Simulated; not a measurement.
# Cd2Au2S4Cs2, PBE: a self-consistent calculation at fixed positions

Program: an electronic-structure code (development build), plane waves with its own PAW datasets. The cell is strained, with displaced atoms. It was generated, and needn't be a real material.

## Input

Lengths are in Å, energies in eV and positions fractional. Keys for the starting density, mixing and convergence are left out.

```yaml
crystal:
  lattice:
    - [6.349596, -0.194505, 0.066575]
    - [3.382427, -6.929144, -0.053145]
    - [-0.06105, -0.074249, -5.73207]
  atoms:
    - { symbol: Cd, position: [0.760922, 0.000439, 0.501353] }
    - { symbol: Cd, position: [0.256388, 0.999708, 0.509727] }
    - { symbol: Au, position: [0.464265, 0.015944, 0.033792] }
    - { symbol: Au, position: [0.007887, 0.99279, 0.978219] }
    - { symbol: S, position: [0.571144, 0.802199, 0.670577] }
    - { symbol: S, position: [0.886719, 0.255803, 0.684726] }
    - { symbol: S, position: [0.372213, 0.211505, 0.275432] }
    - { symbol: S, position: [0.107373, 0.768986, 0.27279] }
    - { symbol: Cs, position: [0.231981, 0.51724, 0.762578] }
    - { symbol: Cs, position: [0.734851, 0.511808, 0.221311] }
kpoints:
  mp_grid: { grid: [3, 3, 3], shift: [0.0, 0.0, 0.5] }
magnetization:
  spin_polarized: false
scf:
  occupations: { method: fermi_dirac }
  lower_state_search: "off"
hamiltonian:
  pseudopotentials: { kind: paw }
  xc: pbe
basis:
  ecutwfc: 420
```

## Result

- Free energy: -57760.8261 eV per cell, -5776.0826 eV per atom (its zero depends on the PAW datasets)
- Energy extrapolated to zero smearing: -57760.8261 eV per cell
- Valence electrons: 120
- k-points at the start of the run: 14
- Spin: not polarised

Electrons near each atom are the smooth valence density's integral over a sphere (radii in Å: Cd 1.40, Au 1.40, S 1.32, Cs 1.40). The spheres may overlap, only waves up to 11 Å⁻¹ are summed, and the values aren't ionic charges.

| Atom | Electrons |
|---|---|
| Cd 1 | 18.81 |
| Cd 2 | 19.24 |
| Au 3 | 18.28 |
| Au 4 | 17.96 |
| S 5 | 5.71 |
| S 6 | 5.37 |
| S 7 | 6.10 |
| S 8 | 5.48 |
| Cs 9 | 6.71 |
| Cs 10 | 6.71 |

Long-wave Fourier components of the smooth valence density, as its integral over the cell times exp(-iG·r), in electrons:

| h k l | d, Å | Re | Im |
|---|---|---|---|
| 0 1 0 | 6.821 | 60.0 | 0.18 |
| 1 1 0 | 5.889 | -0.29 | -3.60 |
| 0 0 1 | 5.730 | -6.88 | -0.81 |
| 1 0 0 | 5.619 | 0.73 | -5.68 |
| 0 1 1 | 4.446 | -5.40 | -1.29 |
| 0 1 -1 | 4.331 | -5.13 | -0.42 |
| 1 1 -1 | 4.126 | -0.69 | -5.71 |
| 1 1 1 | 4.088 | 1.26 | 4.88 |
| 1 0 -1 | 4.075 | 0.02 | -9.58 |
| 1 0 1 | 3.951 | 1.07 | 0.73 |
| 1 2 0 | 3.807 | -2.14 | 1.22 |
| 1 -1 0 | 3.592 | -1.10 | -5.49 |
| 0 2 0 | 3.410 | 50.1 | -1.30 |
| 1 2 1 | 3.184 | 16.2 | 5.47 |

This state isn't known to be the ground state.
